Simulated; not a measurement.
# SbPb, HSE06: a self-consistent calculation at fixed positions

Program: an electronic-structure code (development build), plane waves with its own PAW datasets. The cell is a known structure type with other elements put in, at an estimated volume. It was generated, and needn't be a real material.

## Input

Lengths are in Å, energies in eV and positions fractional. Keys for the starting density, mixing and convergence are left out.

```yaml
crystal:
  lattice:
    - [0.0, 3.17908, 3.17908]
    - [3.17908, 0.0, 3.17908]
    - [3.17908, 3.17908, 0.0]
  atoms:
    - { symbol: Sb, position: [0.5, 0.5, 0.5] }
    - { symbol: Pb, position: [0.0, 0.0, 0.0] }
kpoints:
  mp_grid: { grid: [3, 3, 3], shift: [0, 0, 0] }
magnetization:
  spin_polarized: false
scf:
  occupations: { method: cold, width: 0.2978 }
hamiltonian:
  pseudopotentials: { kind: paw }
  xc: hse06
basis:
  ecutwfc: 420
```

## Result

The hybrid ran on the mesh above. Its free energy and density were then corrected to a 5×5×5 mesh, by adding the change that a PBE run showed between the two meshes.

- Free energy: -18398.5723 eV per cell, -9199.2861 eV per atom (its zero depends on the PAW datasets)
- Valence electrons: 29
- k-points at the start of the run: 4
- Spin: not polarised

Electrons near each atom are the smooth valence density's integral over a sphere (radii in Å: Sb 1.40, Pb 1.40). The spheres may overlap, only waves up to 11 Å⁻¹ are summed, and the values aren't ionic charges.

| Atom | Electrons |
|---|---|
| Sb 1 | 13.01 |
| Pb 2 | 11.94 |

Long-wave Fourier components of the smooth valence density, as its integral over the cell times exp(-iG·r), in electrons:

| h k l | d, Å | Re | Im |
|---|---|---|---|
| 0 0 1 | 3.671 | -1.34 | 0.00 |
| 0 1 0 | 3.671 | -1.34 | 0.00 |
| 1 0 0 | 3.671 | -1.34 | 0.00 |
| 1 1 1 | 3.671 | -1.34 | 0.00 |
| 0 1 1 | 3.179 | 17.1 | 0.00 |
| 1 0 1 | 3.179 | 17.1 | 0.00 |
| 1 1 0 | 3.179 | 17.1 | 0.00 |
| 0 1 -1 | 2.248 | 11.8 | 0.00 |
| 1 0 -1 | 2.248 | 11.8 | 0.00 |
| 1 1 2 | 2.248 | 11.8 | 0.00 |
| 1 2 1 | 2.248 | 11.8 | 0.00 |
| 1 -1 0 | 2.248 | 11.8 | 0.00 |
| 2 1 1 | 2.248 | 11.8 | 0.00 |
| 0 1 2 | 1.917 | -1.57 | 0.00 |

This state isn't known to be the ground state.
